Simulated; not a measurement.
# Ge2Fe4O8, PBE +U: a self-consistent calculation at fixed positions

Program: an electronic-structure code (development build), plane waves with its own PAW datasets. The cell matches entry 9009520 of the Crystallography Open Database, at 1.031 times its volume per atom.

## Input

Lengths are in Å, energies in eV and positions fractional. Keys for the starting density, mixing and convergence are left out.

```yaml
crystal:
  lattice:
    - [0.0, 4.24940481, 4.24940481]
    - [4.24940481, 0.0, 4.24940481]
    - [4.24940481, 4.24940481, 0.0]
  atoms:
    - { symbol: Ge, position: [0.125, 0.125, 0.125] }
    - { symbol: Ge, position: [0.875, 0.875, 0.875] }
    - { symbol: Fe, position: [0.5, 0.5, 0.5], spin: 4.0 }
    - { symbol: Fe, position: [0.0, 0.5, 0.5], spin: 4.0 }
    - { symbol: Fe, position: [0.5, 0.5, 0.0], spin: -4.0 }
    - { symbol: Fe, position: [0.5, 0.0, 0.5], spin: -4.0 }
    - { symbol: O, position: [0.2466, 0.2466, 0.2466] }
    - { symbol: O, position: [0.2398, 0.7534, 0.7534] }
    - { symbol: O, position: [0.2466, 0.2466, 0.7602] }
    - { symbol: O, position: [0.7534, 0.2398, 0.7534] }
    - { symbol: O, position: [0.7602, 0.2466, 0.2466] }
    - { symbol: O, position: [0.7534, 0.7534, 0.7534] }
    - { symbol: O, position: [0.2466, 0.7602, 0.2466] }
    - { symbol: O, position: [0.7534, 0.7534, 0.2398] }
kpoints:
  mp_grid: { grid: [4, 4, 4], shift: [0.0, 0.0, 0.0] }
magnetization:
  spin_polarized: true
scf:
  occupations: { method: fermi_dirac }
hamiltonian:
  pseudopotentials: { kind: paw }
  xc: pbe
  hubbard:
    projectors: all-electron-ortho-atomic
    sites: [{ species: Fe, l: d, u: 7.65, j: 0.73 }]
basis:
  ecutwfc: 420
```

## Result

- Free energy: -31043.4281 eV per cell, -2217.3877 eV per atom (its zero depends on the PAW datasets)
- Energy extrapolated to zero smearing: -31043.4281 eV per cell
- Valence electrons: 140
- k-points at the start of the run: 18
- Spin: collinear
- Total spin moment of the cell: about 0.0 μB

Electrons near each atom are the smooth valence density's integral over a sphere (radii in Å: Ge 1.40, Fe 1.40, O 0.95). The spheres may overlap, only waves up to 11 Å⁻¹ are summed, and the values aren't ionic charges. The spin moments are the program's own, from other spheres that don't overlap.

| Atom | Electrons | Spin moment, μB |
|---|---|---|
| Ge 1 | 14.61 | 0.00 |
| Ge 2 | 14.61 | 0.00 |
| Fe 3 | 15.31 | 3.51 |
| Fe 4 | 15.31 | 3.51 |
| Fe 5 | 15.31 | -3.51 |
| Fe 6 | 15.31 | -3.51 |
| O 7 | 5.75 | -0.02 |
| O 8 | 5.75 | -0.02 |
| O 9 | 5.75 | 0.02 |
| O 10 | 5.75 | 0.02 |
| O 11 | 5.75 | -0.02 |
| O 12 | 5.75 | -0.02 |
| O 13 | 5.75 | 0.02 |
| O 14 | 5.75 | 0.02 |

Long-wave Fourier components of the smooth valence density, as its integral over the cell times exp(-iG·r), in electrons:

| h k l | d, Å | Re | Im |
|---|---|---|---|
| 0 0 1 | 4.907 | -9.54 | 0.00 |
| 0 1 0 | 4.907 | -9.54 | 0.00 |
| 1 0 0 | 4.907 | -9.54 | 0.00 |
| 1 1 1 | 4.907 | 9.54 | 0.00 |
| 0 1 -1 | 3.005 | 19.1 | 0.00 |
| 1 0 -1 | 3.005 | 19.1 | 0.00 |
| 1 1 2 | 3.005 | -19.1 | 0.00 |
| 1 2 1 | 3.005 | -19.1 | 0.00 |
| 1 -1 0 | 3.005 | 19.1 | 0.00 |
| 2 1 1 | 3.005 | -19.1 | 0.00 |
| 0 1 2 | 2.562 | -33.1 | 0.00 |
| 0 2 1 | 2.562 | -33.1 | 0.00 |
| 1 0 2 | 2.562 | -33.1 | 0.00 |
| 1 1 -1 | 2.562 | 33.1 | 0.00 |

This state isn't known to be the ground state.
